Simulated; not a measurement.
# K2Cl2B2F8, r2SCAN: a self-consistent calculation at fixed positions

Program: an electronic-structure code (development build), plane waves with its own PAW datasets. The cell is a known structure type with other elements put in, at an estimated volume, with no exact symmetry. It was generated, and needn't be a real material.

## Input

Lengths are in Å, energies in eV and positions fractional. Keys for the starting density, mixing and convergence are left out.

```yaml
crystal:
  lattice:
    - [5.29131103, -0.05923285, -0.12798673]
    - [-0.10594698, 9.47623892, -0.00291173]
    - [-0.11589278, -0.00147458, 4.57349993]
  atoms:
    - { symbol: K, position: [2.0e-05, 0.702489, 0.982552] }
    - { symbol: K, position: [0.498937, 0.299432, 0.476191] }
    - { symbol: Cl, position: [0.496993, 0.521128, 0.989269] }
    - { symbol: Cl, position: [0.002995, 0.48089, 0.485671] }
    - { symbol: B, position: [0.49771, 0.867924, 0.402983] }
    - { symbol: B, position: [0.998477, 0.133251, 0.901383] }
    - { symbol: F, position: [0.496774, 0.857809, 0.105362] }
    - { symbol: F, position: [0.996896, 0.143589, 0.604191] }
    - { symbol: F, position: [0.280656, 0.797372, 0.47284] }
    - { symbol: F, position: [0.221309, 0.200914, 0.964643] }
    - { symbol: F, position: [0.720725, 0.798707, 0.468065] }
    - { symbol: F, position: [0.776371, 0.199326, 0.96477] }
    - { symbol: F, position: [0.498421, 0.008214, 0.480184] }
    - { symbol: F, position: [0.004467, 0.990906, 0.975216] }
kpoints:
  mp_grid: { grid: [4, 2, 4], shift: [0.0, 0.0, 0.5] }
magnetization:
  spin_polarized: false
scf:
  occupations: { method: fermi_dirac }
  lower_state_search: "off"
hamiltonian:
  pseudopotentials: { kind: paw }
  xc: r2scan
basis:
  ecutwfc: 500
```

## Result

- Free energy: -12054.3642 eV per cell, -861.0260 eV per atom (its zero depends on the PAW datasets)
- Energy extrapolated to zero smearing: -12054.1665 eV per cell
- Valence electrons: 94
- k-points at the start of the run: 16
- Spin: not polarised

Electrons near each atom are the smooth valence density's integral over a sphere (radii in Å: K 1.40, Cl 1.28, B 1.15, F 0.96). The spheres may overlap, only waves up to 11 Å⁻¹ are summed, and the values aren't ionic charges.

| Atom | Electrons |
|---|---|
| K 1 | 7.82 |
| K 2 | 7.82 |
| Cl 3 | 5.97 |
| Cl 4 | 5.97 |
| B 5 | 6.63 |
| B 6 | 6.64 |
| F 7 | 6.85 |
| F 8 | 6.85 |
| F 9 | 6.87 |
| F 10 | 6.88 |
| F 11 | 6.85 |
| F 12 | 6.86 |
| F 13 | 6.84 |
| F 14 | 6.83 |

Long-wave Fourier components of the smooth valence density, as its integral over the cell times exp(-iG·r), in electrons:

| h k l | d, Å | Re | Im |
|---|---|---|---|
| 0 1 0 | 9.475 | 16.4 | 0.15 |
| 1 0 0 | 5.285 | -0.20 | -0.49 |
| 0 2 0 | 4.737 | -12.3 | -0.14 |
| 1 -1 0 | 4.660 | -0.25 | 4.86 |
| 1 1 0 | 4.572 | 0.20 | -4.71 |
| 0 0 1 | 4.569 | -0.12 | 0.24 |
| 0 1 -1 | 4.118 | -10.2 | -4.13 |
| 0 1 1 | 4.113 | 10.5 | -3.13 |
| 1 -2 0 | 3.568 | -0.34 | 19.6 |
| 1 0 -1 | 3.545 | 11.7 | -12.3 |
| 1 2 0 | 3.489 | 0.31 | -19.9 |
| 1 0 1 | 3.375 | 11.4 | 11.6 |
| 1 -1 -1 | 3.335 | 13.0 | -7.68 |
| 1 1 -1 | 3.305 | 12.4 | -7.43 |

This state isn't known to be the ground state.
